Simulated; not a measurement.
# ZnTi, r2SCAN: a self-consistent calculation at fixed positions

Program: an electronic-structure code (development build), plane waves with its own PAW datasets. The cell is a known structure type with other elements put in, at an estimated volume. It was generated, and needn't be a real material.

## Input

Lengths are in Å, energies in eV and positions fractional. Keys for the starting density, mixing and convergence are left out.

```yaml
crystal:
  lattice:
    - [3.079373, 0.0, 0.0]
    - [0.0, 3.079373, 0.0]
    - [0.0, 0.0, 3.079373]
  atoms:
    - { symbol: Zn, position: [0.5, 0.5, 0.5] }
    - { symbol: Ti, position: [0.0, 0.0, 0.0] }
kpoints:
  mp_grid: { grid: [6, 6, 6], shift: [0.0, 0.0, 0.0] }
magnetization:
  spin_polarized: false
scf:
  occupations: { method: gaussian, width: 0.0318 }
  lower_state_search: "off"
hamiltonian:
  pseudopotentials: { kind: paw }
  xc: r2scan
basis:
  ecutwfc: 500
```

## Result

- Free energy: -5830.4928 eV per cell, -2915.2464 eV per atom (its zero depends on the PAW datasets)
- Energy extrapolated to zero smearing: -5830.4924 eV per cell
- Valence electrons: 24
- k-points at the start of the run: 20
- Spin: not polarised

Electrons near each atom are the smooth valence density's integral over a sphere (radii in Å: Zn 1.40, Ti 1.40). The spheres may overlap, only waves up to 11 Å⁻¹ are summed, and the values aren't ionic charges.

| Atom | Electrons |
|---|---|
| Zn 1 | 11.77 |
| Ti 2 | 10.83 |

Long-wave Fourier components of the smooth valence density, as its integral over the cell times exp(-iG·r), in electrons:

| h k l | d, Å | Re | Im |
|---|---|---|---|
| 0 0 1 | 3.079 | -1.18 | 0.00 |
| 0 1 0 | 3.079 | -1.18 | 0.00 |
| 1 0 0 | 3.079 | -1.18 | 0.00 |
| 0 1 1 | 2.177 | 12.1 | 0.00 |
| 0 1 -1 | 2.177 | 12.1 | 0.00 |
| 1 0 1 | 2.177 | 12.1 | 0.00 |
| 1 0 -1 | 2.177 | 12.1 | 0.00 |
| 1 1 0 | 2.177 | 12.1 | 0.00 |
| 1 -1 0 | 2.177 | 12.1 | 0.00 |
| 1 1 1 | 1.778 | -1.59 | 0.00 |
| 1 1 -1 | 1.778 | -1.59 | 0.00 |
| 1 -1 1 | 1.778 | -1.59 | 0.00 |
| 1 -1 -1 | 1.778 | -1.59 | 0.00 |
| 0 0 2 | 1.540 | 8.24 | 0.00 |

This state isn't known to be the ground state.
